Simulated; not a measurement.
# Sb4Tl2Y2Pt, r2SCAN: a self-consistent calculation at fixed positions

Program: an electronic-structure code (development build), plane waves with its own PAW datasets. The cell is a crystal's, with a point defect. It was generated, and needn't be a real material.

## Input

Lengths are in Å, energies in eV and positions fractional. Keys for the starting density, mixing and convergence are left out.

```yaml
crystal:
  lattice:
    - [4.436565, -0.060439, 0.020029]
    - [-0.060439, 4.402906, -0.075205]
    - [0.049209, -0.184767, 11.255541]
  atoms:
    - { symbol: Sb, position: [0.753188, 0.243297, 0.00124] }
    - { symbol: Sb, position: [0.234568, 0.750758, 0.998316] }
    - { symbol: Tl, position: [0.756006, 0.228004, 0.498719] }
    - { symbol: Tl, position: [0.261463, 0.739696, 0.506634] }
    - { symbol: Sb, position: [0.25088, 0.259016, 0.667694] }
    - { symbol: Sb, position: [0.755622, 0.732609, 0.329098] }
    - { symbol: "Y", position: [0.255364, 0.260332, 0.236343] }
    - { symbol: "Y", position: [0.739454, 0.746375, 0.76203] }
    - { symbol: Pt, position: [0.734065, 0.792591, 0.088003] }
kpoints:
  mp_grid: { grid: [4, 4, 2], shift: [0.0, 0.0, 0.5] }
magnetization:
  spin_polarized: false
scf:
  occupations: { method: fermi_dirac }
  lower_state_search: "off"
hamiltonian:
  pseudopotentials: { kind: paw }
  xc: r2scan
basis:
  ecutwfc: 500
```

## Result

- Free energy: -69169.8076 eV per cell, -7685.5342 eV per atom (its zero depends on the PAW datasets)
- Energy extrapolated to zero smearing: -69169.7434 eV per cell
- Valence electrons: 126
- k-points at the start of the run: 16
- Spin: not polarised

Electrons near each atom are the smooth valence density's integral over a sphere (radii in Å: Sb 1.40, Tl 1.40, Y 1.40, Pt 1.40). The spheres may overlap, only waves up to 11 Å⁻¹ are summed, and the values aren't ionic charges.

| Atom | Electrons |
|---|---|
| Sb 1 | 13.57 |
| Sb 2 | 13.44 |
| Tl 3 | 11.54 |
| Tl 4 | 11.55 |
| Sb 5 | 13.28 |
| Sb 6 | 13.31 |
| Y 7 | 8.75 |
| Y 8 | 8.72 |
| Pt 9 | 17.72 |

Long-wave Fourier components of the smooth valence density, as its integral over the cell times exp(-iG·r), in electrons:

| h k l | d, Å | Re | Im |
|---|---|---|---|
| 0 0 1 | 11.251 | 6.47 | -8.75 |
| 0 0 2 | 5.625 | 23.2 | -14.9 |
| 1 0 0 | 4.435 | -0.80 | 14.0 |
| 0 1 0 | 4.400 | 2.39 | 13.5 |
| 0 1 -1 | 4.145 | -8.01 | 12.4 |
| 1 0 1 | 4.138 | 13.6 | 11.8 |
| 1 0 -1 | 4.115 | -13.1 | 11.6 |
| 0 1 1 | 4.052 | 15.5 | 10.0 |
| 0 0 3 | 3.750 | 20.5 | -11.3 |
| 0 1 -2 | 3.523 | 11.8 | 8.38 |
| 1 0 2 | 3.497 | -7.61 | 6.77 |
| 1 0 -2 | 3.469 | 9.12 | 3.71 |
| 0 1 2 | 3.411 | -3.85 | 1.71 |
| 1 -1 0 | 3.167 | 6.95 | 5.61 |

This state isn't known to be the ground state.
